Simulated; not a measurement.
# Zn2CuAs2O8Sb, r2SCAN: a self-consistent calculation at fixed positions

Program: an electronic-structure code (development build), plane waves with its own PAW datasets. The cell is a crystal's, with a point defect. It was generated, and needn't be a real material.

## Input

Lengths are in Å, energies in eV and positions fractional. Keys for the starting density, mixing and convergence are left out.

```yaml
crystal:
  lattice:
    - [5.467149, 0.015591, 0.039307]
    - [0.526374, 7.202219, 0.128548]
    - [-2.148621, -1.805894, 4.98918]
  atoms:
    - { symbol: Zn, position: [0.216318, 0.185859, 0.74078] }
    - { symbol: Zn, position: [0.775321, 0.812549, 0.272649] }
    - { symbol: Cu, position: [0.495081, 0.504035, 0.50241] }
    - { symbol: As, position: [0.865161, 0.277776, 0.143336] }
    - { symbol: As, position: [0.132313, 0.726631, 0.869025] }
    - { symbol: O, position: [0.172419, 0.333512, 0.11921] }
    - { symbol: O, position: [0.831781, 0.667523, 0.889915] }
    - { symbol: O, position: [0.904881, 0.120469, 0.338017] }
    - { symbol: O, position: [0.090111, 0.881421, 0.671548] }
    - { symbol: O, position: [0.65421, 0.166253, 0.805853] }
    - { symbol: O, position: [0.352245, 0.840869, 0.197178] }
    - { symbol: O, position: [0.719147, 0.503289, 0.286606] }
    - { symbol: O, position: [0.267457, 0.489254, 0.705089] }
    - { symbol: Sb, position: [0.653239, 0.899511, 0.764785] }
kpoints:
  mp_grid: { grid: [4, 3, 4], shift: [0.5, 0.0, 0.0] }
magnetization:
  spin_polarized: false
scf:
  occupations: { method: fermi_dirac, width: 0.0114 }
  lower_state_search: "off"
hamiltonian:
  pseudopotentials: { kind: paw }
  xc: r2scan
basis:
  ecutwfc: 500
```

## Result

- Free energy: -34048.8921 eV per cell, -2432.0637 eV per atom (its zero depends on the PAW datasets)
- Energy extrapolated to zero smearing: -34048.8913 eV per cell
- Valence electrons: 136
- k-points at the start of the run: 24
- Spin: not polarised

Electrons near each atom are the smooth valence density's integral over a sphere (radii in Å: Zn 1.40, Cu 1.40, As 1.40, O 0.95, Sb 1.40). The spheres may overlap, only waves up to 11 Å⁻¹ are summed, and the values aren't ionic charges.

| Atom | Electrons |
|---|---|
| Zn 1 | 10.91 |
| Zn 2 | 10.99 |
| Cu 3 | 18.42 |
| As 4 | 15.41 |
| As 5 | 15.48 |
| O 6 | 5.63 |
| O 7 | 5.77 |
| O 8 | 5.67 |
| O 9 | 5.69 |
| O 10 | 5.85 |
| O 11 | 5.64 |
| O 12 | 5.64 |
| O 13 | 5.61 |
| Sb 14 | 13.51 |

Long-wave Fourier components of the smooth valence density, as its integral over the cell times exp(-iG·r), in electrons:

| h k l | d, Å | Re | Im |
|---|---|---|---|
| 0 1 0 | 6.818 | -5.99 | 7.95 |
| 1 0 0 | 5.073 | 2.74 | 9.50 |
| 0 0 1 | 5.035 | 1.79 | 11.2 |
| 0 1 -1 | 4.868 | 21.3 | -9.20 |
| 1 0 -1 | 4.489 | -0.69 | 5.91 |
| 1 1 -1 | 4.251 | 9.15 | 10.2 |
| 1 -1 0 | 4.173 | 15.3 | 12.0 |
| 1 1 0 | 3.974 | 9.34 | 2.94 |
| 0 1 1 | 3.542 | 1.82 | 8.54 |
| 0 2 0 | 3.409 | -13.1 | 9.67 |
| 1 -1 -1 | 3.391 | -37.1 | -2.67 |
| 0 2 -1 | 3.372 | -47.0 | -1.96 |
| 1 2 -1 | 3.100 | 15.6 | 8.40 |
| 1 -1 1 | 3.060 | -20.7 | -0.39 |

This state isn't known to be the ground state.
